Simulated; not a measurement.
# Br5Ti2Cs2, r2SCAN with spin-orbit coupling: a self-consistent calculation at fixed positions

Program: an electronic-structure code (development build), plane waves with its own PAW datasets. The cell is a crystal's, with a point defect. It was generated, and needn't be a real material.

## Input

Lengths are in Å, energies in eV and positions fractional. Keys for the starting density, mixing and convergence are left out.

```yaml
crystal:
  lattice:
    - [3.709595, 6.44242, 0.001316]
    - [-3.732427, 6.455602, 0.011773]
    - [-0.008683, 0.006275, 6.2011]
  atoms:
    - { symbol: Br, position: [0.112908, 0.182703, 0.27672] }
    - { symbol: Br, position: [0.827775, 0.321108, 0.795131] }
    - { symbol: Br, position: [0.683196, 0.168481, 0.276024] }
    - { symbol: Br, position: [0.171606, 0.657524, 0.22958] }
    - { symbol: Br, position: [0.315933, 0.851705, 0.735268] }
    - { symbol: Ti, position: [0.974861, 0.999687, 0.998784] }
    - { symbol: Ti, position: [0.992939, 0.997991, 0.490646] }
    - { symbol: Cs, position: [0.337598, 0.33273, 0.746685] }
    - { symbol: Cs, position: [0.650752, 0.672842, 0.261576] }
kpoints:
  mp_grid: { grid: [3, 3, 3], shift: [0.0, 0.0, 0.5] }
magnetization:
  noncollinear: true
  spin_orbit: true
scf:
  occupations: { method: gaussian, width: 0.0553 }
hamiltonian:
  pseudopotentials: { kind: paw_fr }
  xc: r2scan
basis:
  ecutwfc: 500
```

## Result

- Free energy: -30311.3928 eV per cell, -3367.9325 eV per atom (its zero depends on the PAW datasets)
- Energy extrapolated to zero smearing: -30311.3838 eV per cell
- Valence electrons: 77
- k-points at the start of the run: 14
- Spin: spinor wavefunctions, with every site's spin moment under 0.01 μB

Electrons near each atom are the smooth valence density's integral over a sphere (radii in Å: Br 1.40, Ti 1.40, Cs 1.40). The spheres may overlap, only waves up to 11 Å⁻¹ are summed, and the values aren't ionic charges.

| Atom | Electrons |
|---|---|
| Br 1 | 6.26 |
| Br 2 | 6.21 |
| Br 3 | 6.27 |
| Br 4 | 6.16 |
| Br 5 | 6.18 |
| Ti 6 | 10.83 |
| Ti 7 | 10.95 |
| Cs 8 | 6.68 |
| Cs 9 | 6.69 |

Long-wave Fourier components of the smooth valence density, as its integral over the cell times exp(-iG·r), in electrons:

| h k l | d, Å | Re | Im |
|---|---|---|---|
| 0 1 0 | 6.456 | 17.5 | -5.76 |
| 1 1 0 | 6.449 | 25.5 | -3.29 |
| 1 0 0 | 6.436 | 18.6 | -1.88 |
| 0 0 1 | 6.201 | -0.68 | -6.11 |
| 0 1 1 | 4.480 | 3.32 | -1.27 |
| 1 1 1 | 4.474 | 2.50 | 1.86 |
| 1 0 -1 | 4.469 | -4.94 | 5.46 |
| 1 1 -1 | 4.465 | -1.02 | 0.54 |
| 0 1 -1 | 4.465 | -6.57 | 1.34 |
| 1 0 1 | 4.462 | 6.92 | -2.01 |
| 1 2 0 | 3.728 | 21.3 | -0.57 |
| 1 -1 0 | 3.721 | 13.1 | 3.80 |
| 2 1 0 | 3.717 | 21.4 | 2.89 |
| 0 2 0 | 3.228 | 3.69 | -2.22 |

A later search on this cell and these settings reached a state 154 meV per atom lower, so the state above isn't the ground state.
